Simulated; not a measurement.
# Pt2S4K4, PBE: a self-consistent calculation at fixed positions

Program: an electronic-structure code (development build), plane waves with its own PAW datasets. The cell is a known structure type with other elements put in, then strained and with its atoms displaced. It was generated, and needn't be a real material.

## Input

Lengths are in Å, energies in eV and positions fractional. Keys for the starting density, mixing and convergence are left out.

```yaml
crystal:
  lattice:
    - [0.011427, 0.009936, 6.386343]
    - [7.430269, -0.051107, 0.01282]
    - [3.662841, 6.40225, -3.176602]
  atoms:
    - { symbol: Pt, position: [0.254312, 0.000353, 0.013621] }
    - { symbol: Pt, position: [0.730056, 0.005799, 0.990645] }
    - { symbol: S, position: [0.893765, 0.315285, 0.790239] }
    - { symbol: S, position: [0.119703, 0.706336, 0.204354] }
    - { symbol: S, position: [0.608082, 0.088809, 0.214859] }
    - { symbol: S, position: [0.393546, 0.894563, 0.801757] }
    - { symbol: K, position: [0.150295, 0.198503, 0.296995] }
    - { symbol: K, position: [0.85403, 0.804803, 0.711046] }
    - { symbol: K, position: [0.356798, 0.494224, 0.700976] }
    - { symbol: K, position: [0.640409, 0.499002, 0.290939] }
kpoints:
  mp_grid: { grid: [3, 3, 3], shift: [0.5, 0.5, 0.5] }
magnetization:
  spin_polarized: false
scf:
  occupations: { method: fermi_dirac }
  lower_state_search: "off"
hamiltonian:
  pseudopotentials: { kind: paw }
  xc: pbe
basis:
  ecutwfc: 420
```

## Result

- Free energy: -34810.9537 eV per cell, -3481.0954 eV per atom (its zero depends on the PAW datasets)
- Energy extrapolated to zero smearing: -34810.7800 eV per cell
- Valence electrons: 96
- k-points at the start of the run: 14
- Spin: not polarised

Electrons near each atom are the smooth valence density's integral over a sphere (radii in Å: Pt 1.40, S 1.32, K 1.40). The spheres may overlap, only waves up to 11 Å⁻¹ are summed, and the values aren't ionic charges.

| Atom | Electrons |
|---|---|
| Pt 1 | 16.78 |
| Pt 2 | 16.74 |
| S 3 | 5.17 |
| S 4 | 5.22 |
| S 5 | 5.24 |
| S 6 | 5.22 |
| K 7 | 7.82 |
| K 8 | 7.83 |
| K 9 | 7.82 |
| K 10 | 7.82 |

Long-wave Fourier components of the smooth valence density, as the integral over the cell of the density times exp(-iG·r), in electrons:

| h k l | d, Å | Re | Im |
|---|---|---|---|
| 0 1 0 | 6.473 | 26.7 | -0.31 |
| 0 0 1 | 6.432 | 29.2 | -0.49 |
| 0 1 1 | 6.395 | 26.2 | -0.75 |
| 1 0 0 | 5.728 | -3.04 | -0.56 |
| 1 0 -1 | 5.713 | 0.70 | -0.64 |
| 1 1 0 | 4.851 | -0.29 | -0.08 |
| 1 -1 -1 | 4.835 | -1.18 | -0.41 |
| 1 -1 0 | 3.886 | 3.05 | -0.04 |
| 1 1 -1 | 3.886 | 5.57 | 0.11 |
| 1 1 1 | 3.861 | -8.85 | -1.00 |
| 1 -1 -2 | 3.843 | -4.75 | 0.75 |
| 0 1 -1 | 3.737 | 36.5 | 1.17 |
| 0 2 1 | 3.715 | 5.48 | -0.95 |
| 0 1 2 | 3.692 | 35.6 | -0.39 |

This state isn't known to be the ground state.
